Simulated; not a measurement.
# B2Os2Nd, PBE: a self-consistent calculation at fixed positions

Program: an electronic-structure code (development build), plane waves with its own PAW datasets. The cell is a known structure type with other elements put in, then strained and with its atoms displaced. It was generated, and needn't be a real material.

## Input

Lengths are in Å, energies in eV and positions fractional. Keys for the starting density, mixing and convergence are left out.

```yaml
crystal:
  lattice:
    - [-0.095186, 3.79711, 0.036216]
    - [3.720822, -0.095186, -0.027575]
    - [1.845531, 1.807998, -4.505983]
  atoms:
    - { symbol: B, position: [0.361364, 0.373403, 0.250086] }
    - { symbol: B, position: [0.624746, 0.624203, 0.747467] }
    - { symbol: Os, position: [0.751838, 0.25014, 0.500123] }
    - { symbol: Os, position: [0.237704, 0.734959, 0.508012] }
    - { symbol: Nd, position: [0.980487, 0.001998, 0.997554] }
kpoints:
  mp_grid: { grid: [5, 5, 4], shift: [0.0, 0.5, 0.0] }
magnetization:
  spin_polarized: false
scf:
  occupations: { method: fermi_dirac }
  lower_state_search: "off"
hamiltonian:
  pseudopotentials: { kind: paw }
  xc: pbe
basis:
  ecutwfc: 420
```

## Result

- Free energy: -30411.5529 eV per cell, -6082.3106 eV per atom (its zero depends on the PAW datasets)
- Energy extrapolated to zero smearing: -30411.3471 eV per cell
- Valence electrons: 52
- k-points at the start of the run: 51
- Spin: not polarised

Electrons near each atom are the smooth valence density's integral over a sphere (radii in Å: B 1.15, Os 1.40, Nd 1.40). The spheres may overlap, only waves up to 11 Å⁻¹ are summed, and the values aren't ionic charges.

| Atom | Electrons |
|---|---|
| B 1 | 3.10 |
| B 2 | 3.17 |
| Os 3 | 15.49 |
| Os 4 | 15.49 |
| Nd 5 | 11.86 |

Long-wave Fourier components of the smooth valence density, as its integral over the cell times exp(-iG·r), in electrons:

| h k l | d, Å | Re | Im |
|---|---|---|---|
| 0 0 1 | 4.509 | -14.9 | 0.79 |
| 1 0 0 | 3.520 | 6.45 | 0.90 |
| 1 0 1 | 3.473 | 4.82 | 0.95 |
| 0 1 1 | 3.454 | 5.85 | -0.01 |
| 0 1 0 | 3.420 | 4.32 | -0.16 |
| 1 -1 0 | 2.724 | -8.33 | 1.11 |
| 1 1 1 | 2.590 | -7.94 | -0.04 |
| 1 0 -1 | 2.377 | 4.85 | 0.47 |
| 1 -1 -1 | 2.356 | 17.7 | 0.67 |
| 0 1 2 | 2.353 | 5.67 | 0.11 |
| 1 0 2 | 2.335 | 5.40 | 0.73 |
| 0 1 -1 | 2.322 | 6.44 | -0.05 |
| 1 -1 1 | 2.308 | 17.2 | 0.12 |
| 0 0 2 | 2.255 | 14.8 | -0.54 |

This state isn't known to be the ground state.
